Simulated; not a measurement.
# Co3Ru, a composed functional: a self-consistent calculation at fixed positions

Program: an electronic-structure code (development build), plane waves with its own PAW datasets. The cell is a crystal's, with a point defect. It was generated, and needn't be a real material.

## Input

Lengths are in Å, energies in eV and positions fractional. Keys for the starting density, mixing and convergence are left out.

```yaml
crystal:
  lattice:
    - [5.425201, -0.014722, -0.020616]
    - [-0.007361, 2.708586, 0.001924]
    - [-0.010308, 0.001924, 2.709269]
  atoms:
    - { symbol: Co, position: [0.091872, 0.089892, 0.990284] }
    - { symbol: Co, position: [0.506498, 0.984638, 0.953968] }
    - { symbol: Ru, position: [0.241064, 0.604441, 0.485919] }
    - { symbol: Co, position: [0.763737, 0.563534, 0.557959] }
kpoints:
  mp_grid: { grid: [4, 7, 7], shift: [0.5, 0.0, 0.5] }
magnetization:
  spin_polarized: false
scf:
  occupations: { method: fermi_dirac, width: 0.0122 }
  lower_state_search: "off"
hamiltonian:
  pseudopotentials: { kind: paw }
  xc: { exchange: { rpw86: 0.4, pbe: 0.6 }, correlation: vwn5 }
basis:
  ecutwfc: 420
```

## Result

- Free energy: -21435.6175 eV per cell, -5358.9044 eV per atom (its zero depends on the PAW datasets)
- Energy extrapolated to zero smearing: -21435.6153 eV per cell
- Valence electrons: 67
- k-points at the start of the run: 98
- Spin: not polarised

Electrons near each atom are the smooth valence density's integral over a sphere (radii in Å: Co 1.39, Ru 1.40). The spheres may overlap, only waves up to 11 Å⁻¹ are summed, and the values aren't ionic charges.

| Atom | Electrons |
|---|---|
| Co 1 | 19.10 |
| Co 2 | 17.95 |
| Ru 3 | 16.97 |
| Co 4 | 17.20 |

Long-wave Fourier components of the smooth valence density, as its integral over the cell times exp(-iG·r), in electrons:

| h k l | d, Å | Re | Im |
|---|---|---|---|
| 1 0 0 | 5.425 | -0.40 | -5.94 |
| 2 0 0 | 2.712 | -3.77 | -10.9 |
| 0 0 1 | 2.709 | 3.54 | 7.67 |
| 0 1 0 | 2.709 | 4.09 | 4.79 |
| 1 0 -1 | 2.431 | 1.72 | -6.05 |
| 1 -1 0 | 2.429 | -1.50 | -3.39 |
| 1 1 0 | 2.418 | -7.33 | -14.3 |
| 1 0 1 | 2.417 | -7.05 | -10.7 |
| 2 0 -1 | 1.924 | 26.4 | -10.2 |
| 2 -1 0 | 1.922 | 29.7 | -0.98 |
| 0 1 1 | 1.917 | 27.9 | -10.3 |
| 0 1 -1 | 1.914 | 29.7 | -11.2 |
| 2 1 0 | 1.911 | 20.1 | -16.7 |
| 2 0 1 | 1.910 | 26.4 | -9.93 |

This state isn't known to be the ground state.
